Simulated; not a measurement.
# O6Cu4Ag4, PBE +U: a self-consistent calculation at fixed positions

Program: an electronic-structure code (development build), plane waves with its own PAW datasets. The cell matches entry 1509784 of the Crystallography Open Database, at 0.988 times its volume per atom.

## Input

Lengths are in Å, energies in eV and positions fractional. Keys for the starting density, mixing and convergence are left out.

```yaml
crystal:
  lattice:
    - [-2.93688983, 2.93688983, 5.33518222]
    - [2.93688983, -2.93688983, 5.33518222]
    - [2.93688983, 2.93688983, -5.33518222]
  atoms:
    - { symbol: O, position: [0.3869, 0.1369, 0.25] }
    - { symbol: O, position: [0.1369, 0.3869, 0.75] }
    - { symbol: O, position: [0.6131, 0.8631, 0.75] }
    - { symbol: O, position: [0.8631, 0.6131, 0.25] }
    - { symbol: O, position: [0.625, 0.375, 0.25] }
    - { symbol: O, position: [0.375, 0.625, 0.75] }
    - { symbol: Cu, position: [0.5, 0.5, 0.0], spin: 1.0 }
    - { symbol: Cu, position: [0.5, 0.0, 0.0], spin: 1.0 }
    - { symbol: Cu, position: [0.0, 0.5, 0.5], spin: -1.0 }
    - { symbol: Cu, position: [0.5, 0.5, 0.5], spin: -1.0 }
    - { symbol: Ag, position: [0.0, 0.0, 0.0] }
    - { symbol: Ag, position: [0.0, 0.5, 0.0] }
    - { symbol: Ag, position: [0.5, 0.0, 0.5] }
    - { symbol: Ag, position: [0.0, 0.0, 0.5] }
kpoints:
  mp_grid: { grid: [4, 4, 4], shift: [0.5, 0.5, 0.5] }
magnetization:
  spin_polarized: true
scf:
  occupations: { method: fermi_dirac }
hamiltonian:
  pseudopotentials: { kind: paw }
  xc: pbe
  hubbard:
    projectors: all-electron-ortho-atomic
    sites: [{ species: Cu, l: d, u_eff: 1.52 }]
basis:
  ecutwfc: 420
```

## Result

- Free energy: -60256.2476 eV per cell, -4304.0177 eV per atom (its zero depends on the PAW datasets)
- Energy extrapolated to zero smearing: -60256.2059 eV per cell
- Valence electrons: 188
- k-points at the start of the run: 32 (the crystal's symmetry wasn't imposed)
- Spin: collinear
- Total spin moment of the cell: about 0.0 μB

Electrons near each atom are the smooth valence density's integral over a sphere (radii in Å: O 0.95, Cu 1.40, Ag 1.40). The spheres may overlap, only waves up to 11 Å⁻¹ are summed, and the values aren't ionic charges. The spin moments are the program's own, from other spheres that don't overlap.

| Atom | Electrons | Spin moment, μB |
|---|---|---|
| O 1 | 5.68 | 0.00 |
| O 2 | 5.68 | 0.00 |
| O 3 | 5.68 | 0.00 |
| O 4 | 5.68 | 0.00 |
| O 5 | 5.63 | 0.00 |
| O 6 | 5.63 | 0.00 |
| Cu 7 | 19.13 | 0.47 |
| Cu 8 | 19.13 | 0.47 |
| Cu 9 | 19.13 | -0.47 |
| Cu 10 | 19.13 | -0.47 |
| Ag 11 | 18.12 | 0.00 |
| Ag 12 | 18.12 | 0.00 |
| Ag 13 | 18.12 | 0.00 |
| Ag 14 | 18.12 | 0.00 |

Long-wave Fourier components of the smooth valence density, as its integral over the cell times exp(-iG·r), in electrons:

| h k l | d, Å | Re | Im |
|---|---|---|---|
| 0 1 0 | 5.146 | -10.4 | 0.00 |
| 0 1 -1 | 5.146 | 10.4 | 0.00 |
| 1 0 0 | 5.146 | -10.4 | 0.00 |
| 1 0 -1 | 5.146 | -10.4 | 0.00 |
| 2 0 -1 | 3.277 | -9.00 | 0.00 |
| 0 2 -1 | 3.277 | 9.00 | 0.00 |
| 1 1 0 | 3.277 | -9.00 | 0.00 |
| 1 1 -2 | 3.277 | 9.00 | 0.00 |
| 1 2 -2 | 3.042 | -0.20 | 0.00 |
| 1 2 -1 | 3.042 | -0.20 | 0.00 |
| 2 1 -2 | 3.042 | -0.20 | 0.00 |
| 2 1 -1 | 3.042 | 0.20 | 0.00 |
| 1 -1 1 | 2.937 | -26.1 | 0.00 |
| 1 -1 -1 | 2.937 | 26.1 | 0.00 |

This state isn't known to be the ground state.
